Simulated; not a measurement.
# H4Cl4O6Mo2, PBE: a self-consistent calculation at fixed positions

Program: an electronic-structure code (development build), plane waves with its own PAW datasets. The cell is strained, with displaced atoms. It was generated, and needn't be a real material.

## Input

Lengths are in Å, energies in eV and positions fractional. Keys for the starting density, mixing and convergence are left out.

```yaml
crystal:
  lattice:
    - [9.388905, -0.016133, 0.002654]
    - [-0.006799, 3.966281, -0.012395]
    - [0.001988, -0.022027, 7.053681]
  atoms:
    - { symbol: H, position: [0.118819, 0.194227, 0.041087] }
    - { symbol: H, position: [0.379843, 0.823417, 0.539873] }
    - { symbol: H, position: [0.885377, 0.215884, 0.047031] }
    - { symbol: H, position: [0.627867, 0.777669, 0.551725] }
    - { symbol: Cl, position: [0.250385, 0.278758, 0.185861] }
    - { symbol: Cl, position: [0.239368, 0.790023, 0.694551] }
    - { symbol: Cl, position: [0.745854, 0.230785, 0.20701] }
    - { symbol: Cl, position: [0.742936, 0.727508, 0.682339] }
    - { symbol: O, position: [0.98321, 0.797712, 0.232024] }
    - { symbol: O, position: [0.502465, 0.236231, 0.720037] }
    - { symbol: O, position: [0.997238, 0.292644, 0.480081] }
    - { symbol: O, position: [0.495935, 0.73354, 0.991709] }
    - { symbol: O, position: [0.015489, 0.23253, 0.920143] }
    - { symbol: O, position: [0.497814, 0.745176, 0.427137] }
    - { symbol: Mo, position: [0.008914, 0.30928, 0.241226] }
    - { symbol: Mo, position: [0.504716, 0.69031, 0.732925] }
kpoints:
  mp_grid: { grid: [2, 5, 3], shift: [0.0, 0.5, 0.5] }
magnetization:
  spin_polarized: false
scf:
  occupations: { method: fermi_dirac }
  lower_state_search: "off"
hamiltonian:
  pseudopotentials: { kind: paw }
  xc: pbe
basis:
  ecutwfc: 420
```

## Result

- Free energy: -17693.3502 eV per cell, -1105.8344 eV per atom (its zero depends on the PAW datasets)
- Energy extrapolated to zero smearing: -17693.3404 eV per cell
- Valence electrons: 96
- k-points at the start of the run: 16
- Spin: not polarised

Electrons near each atom are the smooth valence density's integral over a sphere (radii in Å: H 0.66, Cl 1.28, O 0.95, Mo 1.40). The spheres may overlap, only waves up to 11 Å⁻¹ are summed, and the values aren't ionic charges.

| Atom | Electrons |
|---|---|
| H 1 | 0.71 |
| H 2 | 0.62 |
| H 3 | 0.59 |
| H 4 | 0.74 |
| Cl 5 | 6.25 |
| Cl 6 | 6.16 |
| Cl 7 | 6.15 |
| Cl 8 | 6.36 |
| O 9 | 5.63 |
| O 10 | 5.68 |
| O 11 | 5.66 |
| O 12 | 5.50 |
| O 13 | 5.48 |
| O 14 | 5.49 |
| Mo 15 | 13.58 |
| Mo 16 | 13.44 |

Long-wave Fourier components of the smooth valence density, as its integral over the cell times exp(-iG·r), in electrons:

| h k l | d, Å | Re | Im |
|---|---|---|---|
| 1 0 0 | 9.389 | -0.08 | -0.35 |
| 0 0 1 | 7.054 | -1.65 | -0.54 |
| 1 0 1 | 5.641 | 4.83 | -31.2 |
| 1 0 -1 | 5.638 | 4.22 | 27.7 |
| 2 0 0 | 4.694 | 32.0 | -2.71 |
| 0 1 0 | 3.966 | -5.39 | -0.09 |
| 2 0 1 | 3.909 | 1.65 | -0.45 |
| 2 0 -1 | 3.907 | -2.56 | -0.48 |
| 1 -1 0 | 3.658 | 2.45 | 27.6 |
| 1 1 0 | 3.649 | -0.36 | -28.3 |
| 0 0 2 | 3.527 | -21.5 | -8.35 |
| 0 1 -1 | 3.466 | 20.0 | -7.02 |
| 0 1 1 | 3.448 | -17.2 | -6.88 |
| 1 0 2 | 3.302 | -0.48 | 1.52 |

This state isn't known to be the ground state.
